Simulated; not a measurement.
# Eu4Ga4Sn4, a composed functional +U: a self-consistent calculation at fixed positions

Program: an electronic-structure code (development build), plane waves with its own PAW datasets. The cell matches entry 4339610 of the Crystallography Open Database, at 1.002 times its volume per atom.

## Input

Lengths are in Å, energies in eV and positions fractional. Keys for the starting density, mixing and convergence are left out.

```yaml
crystal:
  lattice:
    - [4.52661885, 0.0, 0.0]
    - [-2.26330942, 3.92016818, 0.0]
    - [0.0, 0.0, 18.07625992]
  atoms:
    - { symbol: Eu, position: [0.0, 0.0, 0.0] }
    - { symbol: Eu, position: [0.0, 0.0, 0.5] }
    - { symbol: Eu, position: [0.0, 0.0, 0.25] }
    - { symbol: Eu, position: [0.0, 0.0, 0.75] }
    - { symbol: Ga, position: [0.6667, 0.3333, 0.16205] }
    - { symbol: Ga, position: [0.3334, 0.6667, 0.66205] }
    - { symbol: Ga, position: [0.6667, 0.3333, 0.33795] }
    - { symbol: Ga, position: [0.3333, 0.6666, 0.83795] }
    - { symbol: Sn, position: [0.3333, 0.6667, 0.11684] }
    - { symbol: Sn, position: [0.6666, 0.3333, 0.61684] }
    - { symbol: Sn, position: [0.3333, 0.6667, 0.38316] }
    - { symbol: Sn, position: [0.6667, 0.3334, 0.88316] }
kpoints:
  mp_grid: { grid: [5, 5, 1], shift: [0.0, 0.0, 0.0] }
magnetization:
  spin_polarized: false
scf:
  occupations: { method: gaussian, width: 0.0636 }
hamiltonian:
  pseudopotentials: { kind: paw }
  xc: { exchange: rpbe, correlation: lda }
  hubbard: { projectors: atomic, sites: [{ species: Eu, l: f, u_eff: 4.06 }] }
basis:
  ecutwfc: 420
```

## Result

- Free energy: -75025.8591 eV per cell, -6252.1549 eV per atom (its zero depends on the PAW datasets)
- Energy extrapolated to zero smearing: -75025.8187 eV per cell
- Valence electrons: 176
- k-points at the start of the run: 13 (the crystal's symmetry wasn't imposed)
- Spin: not polarised

Electrons near each atom are the smooth valence density's integral over a sphere (radii in Å: Eu 1.40, Ga 1.40, Sn 1.40). The spheres may overlap, only waves up to 11 Å⁻¹ are summed, and the values aren't ionic charges.

| Atom | Electrons |
|---|---|
| Eu 1 | 14.67 |
| Eu 2 | 14.67 |
| Eu 3 | 14.80 |
| Eu 4 | 14.80 |
| Ga 5 | 12.10 |
| Ga 6 | 12.10 |
| Ga 7 | 12.10 |
| Ga 8 | 12.10 |
| Sn 9 | 12.40 |
| Sn 10 | 12.40 |
| Sn 11 | 12.40 |
| Sn 12 | 12.40 |

Eigenvalues of the Hubbard occupation matrices (for one spin):

- Eu 1 4f: 0.00 0.00 0.01 0.29 1.00 1.00 1.00
- Eu 2 4f: 0.00 0.00 0.01 0.29 1.00 1.00 1.00
- Eu 3 4f: 0.00 0.01 0.01 0.26 1.00 1.00 1.00
- Eu 4 4f: 0.00 0.01 0.01 0.26 1.00 1.00 1.00

Long-wave Fourier components of the smooth valence density, as its integral over the cell times exp(-iG·r), in electrons:

| h k l | d, Å | Re | Im |
|---|---|---|---|
| 0 0 2 | 9.038 | -16.9 | 0.00 |
| 0 0 4 | 4.519 | -17.1 | 0.00 |
| 0 1 0 | 3.920 | 6.09 | 0.02 |
| 1 0 0 | 3.920 | 6.09 | 0.00 |
| 1 -1 0 | 3.920 | 6.07 | -0.02 |
| 0 1 1 | 3.831 | -7.43 | -0.01 |
| 0 1 -1 | 3.831 | 7.41 | 0.01 |
| 1 0 1 | 3.831 | 7.40 | -0.01 |
| 1 0 -1 | 3.831 | -7.39 | 0.01 |
| 1 -1 1 | 3.831 | -7.41 | 0.02 |
| 1 -1 -1 | 3.831 | 7.42 | -0.02 |
| 0 1 2 | 3.596 | 6.96 | -0.03 |
| 0 1 -2 | 3.596 | 6.96 | -0.01 |
| 1 0 2 | 3.596 | 6.96 | 0.01 |

This state isn't known to be the ground state.
